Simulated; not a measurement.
# O4Se4TiGd4N, a composed functional: a self-consistent calculation at fixed positions

Program: an electronic-structure code (development build), plane waves with its own PAW datasets. The cell is a crystal's, with a point defect. It was generated, and needn't be a real material.

## Input

Lengths are in Å, energies in eV and positions fractional. Keys for the starting density, mixing and convergence are left out.

```yaml
crystal:
  lattice:
    - [-0.003917, 3.724014, -0.000922]
    - [7.805024, -1.870228, 0.001624]
    - [-3.385142, 1.86767, -8.50246]
  atoms:
    - { symbol: O, position: [0.336409, 0.051004, 0.405957] }
    - { symbol: O, position: [0.658403, 0.958976, 0.587291] }
    - { symbol: Se, position: [0.625465, 0.230209, 0.98376] }
    - { symbol: Se, position: [0.412596, 0.768585, 0.01981] }
    - { symbol: Se, position: [0.158243, 0.606056, 0.36712] }
    - { symbol: Se, position: [0.898241, 0.413245, 0.644472] }
    - { symbol: Ti, position: [0.003992, 0.00495, 0.000106] }
    - { symbol: Gd, position: [0.450785, 0.281357, 0.316818] }
    - { symbol: Gd, position: [0.504691, 0.713702, 0.682238] }
    - { symbol: O, position: [0.942442, 0.121617, 0.229411] }
    - { symbol: O, position: [0.018615, 0.885213, 0.794733] }
    - { symbol: Gd, position: [0.785859, 0.872294, 0.343876] }
    - { symbol: Gd, position: [0.230768, 0.130781, 0.67338] }
    - { symbol: "N", position: [0.246434, 0.493168, 0.054516] }
kpoints:
  mp_grid: { grid: [5, 3, 2], shift: [0.5, 0.0, 0.5] }
magnetization:
  spin_polarized: false
scf:
  occupations: { method: fermi_dirac }
  lower_state_search: "off"
hamiltonian:
  pseudopotentials: { kind: paw }
  xc: { exchange: { rpbe: 0.17, pbe: 0.83 }, correlation: pbe }
total_charge: 2
basis:
  ecutwfc: 420
```

## Result

- Free energy: -64383.6433 eV per cell, -4598.8317 eV per atom (its zero depends on the PAW datasets)
- Energy extrapolated to zero smearing: -64382.1002 eV per cell
- Valence electrons: 175
- k-points at the start of the run: 15
- Spin: not polarised

Electrons near each atom are the smooth valence density's integral over a sphere (radii in Å: O 0.95, Se 1.40, Ti 1.40, Gd 1.40, N 1.02). The spheres may overlap, only waves up to 11 Å⁻¹ are summed, and the values aren't ionic charges.

| Atom | Electrons |
|---|---|
| O 1 | 5.66 |
| O 2 | 5.71 |
| Se 3 | 14.90 |
| Se 4 | 14.88 |
| Se 5 | 14.92 |
| Se 6 | 14.94 |
| Ti 7 | 11.58 |
| Gd 8 | 15.88 |
| Gd 9 | 15.80 |
| O 10 | 5.71 |
| O 11 | 5.75 |
| Gd 12 | 15.95 |
| Gd 13 | 15.84 |
| N 14 | 4.17 |

Long-wave Fourier components of the smooth valence density, as its integral over the cell times exp(-iG·r), in electrons:

| h k l | d, Å | Re | Im |
|---|---|---|---|
| 0 0 1 | 8.502 | -11.7 | -0.75 |
| 0 1 0 | 7.250 | 20.0 | 0.07 |
| 0 1 -1 | 6.924 | 11.2 | -2.12 |
| 0 1 1 | 4.721 | 6.71 | -1.95 |
| 0 1 -2 | 4.456 | 11.5 | -2.89 |
| 0 0 2 | 4.251 | -2.41 | 0.14 |
| 0 2 -1 | 3.894 | -15.6 | -0.56 |
| 0 2 0 | 3.625 | -17.1 | -2.63 |
| 1 -1 1 | 3.598 | -2.98 | -0.29 |
| 1 0 0 | 3.594 | -9.25 | -6.89 |
| 1 -1 0 | 3.465 | -0.77 | 9.30 |
| 1 0 1 | 3.463 | -8.65 | 3.24 |
| 0 2 -2 | 3.462 | 7.69 | 5.40 |
| 0 1 2 | 3.188 | -1.48 | 7.41 |

This state isn't known to be the ground state.
